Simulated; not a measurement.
# N3C4H5, r2SCAN: a self-consistent calculation at fixed positions

Program: an electronic-structure code (development build), plane waves with its own PAW datasets. The system is an isolated atom, molecule or cluster in a periodic box.

## Input

Lengths are in Å, energies in eV and positions fractional. Keys for the starting density, mixing and convergence are left out.

```yaml
crystal:
  lattice:
    - [13.258249, 0.0, 0.0]
    - [0.0, 9.932075, 0.0]
    - [0.0, 0.0, 13.021762]
  atoms:
    - { symbol: "N", position: [0.452573163, 0.459727432, 0.561475532] }
    - { symbol: C, position: [0.387808617, 0.447526011, 0.48095579] }
    - { symbol: C, position: [0.417970519, 0.487620964, 0.38516607] }
    - { symbol: "N", position: [0.514583789, 0.531468713, 0.366273124] }
    - { symbol: C, position: [0.579395873, 0.544596212, 0.447297873] }
    - { symbol: C, position: [0.54793685, 0.507505182, 0.545634707] }
    - { symbol: "N", position: [0.619875822, 0.518089658, 0.633184061] }
    - { symbol: H, position: [0.313050129, 0.417888135, 0.493825397] }
    - { symbol: H, position: [0.368768506, 0.481064482, 0.318735399] }
    - { symbol: H, position: [0.653751487, 0.582111865, 0.436706032] }
    - { symbol: H, position: [0.599376887, 0.441060112, 0.681264601] }
    - { symbol: H, position: [0.686949871, 0.49137086, 0.602941493] }
kpoints:
  mp_grid: { grid: [1, 1, 1], shift: [0.0, 0.0, 0.0] }
magnetization:
  spin_polarized: false
scf:
  occupations: { method: fixed }
  lower_state_search: "off"
hamiltonian:
  pseudopotentials: { kind: paw }
  xc: r2scan
basis:
  ecutwfc: 500
```

## Result

- Free energy: -2239.9310 eV per cell, -186.6609 eV per atom (its zero depends on the PAW datasets)
- Valence electrons: 36
- k-points at the start of the run: 1
- Spin: not polarised

Electrons near each atom are the smooth valence density's integral over a sphere (radii in Å: N 1.02, C 1.06, H 0.66). The spheres may overlap, only waves up to 11 Å⁻¹ are summed, and the values aren't ionic charges.

| Atom | Electrons |
|---|---|
| N 1 | 5.40 |
| C 2 | 4.87 |
| C 3 | 4.81 |
| N 4 | 5.35 |
| C 5 | 4.80 |
| C 6 | 4.80 |
| N 7 | 5.43 |
| H 8 | 0.93 |
| H 9 | 0.88 |
| H 10 | 0.91 |
| H 11 | 0.95 |
| H 12 | 0.98 |

Long-wave Fourier components of the smooth valence density, as its integral over the cell times exp(-iG·r), in electrons:

| h k l | d, Å | Re | Im |
|---|---|---|---|
| 1 0 0 | 13.258 | -29.5 | 1.55 |
| 0 0 1 | 13.022 | -28.6 | -1.18 |
| 0 1 0 | 9.932 | -33.4 | -0.37 |
| 1 0 1 | 9.290 | 19.3 | 1.16 |
| 1 0 -1 | 9.290 | 27.5 | -2.26 |
| 1 1 0 | 7.949 | 24.4 | -1.45 |
| 1 -1 0 | 7.949 | 30.3 | -1.67 |
| 0 1 1 | 7.897 | 27.4 | 1.66 |
| 0 1 -1 | 7.897 | 25.4 | -0.42 |
| 1 1 1 | 6.785 | -16.2 | -0.98 |
| 1 1 -1 | 6.785 | -22.0 | 1.55 |
| 1 -1 1 | 6.785 | -19.4 | -0.89 |
| 1 -1 -1 | 6.785 | -29.3 | 2.83 |
| 2 0 0 | 6.629 | 14.8 | -2.05 |

This state isn't known to be the ground state.
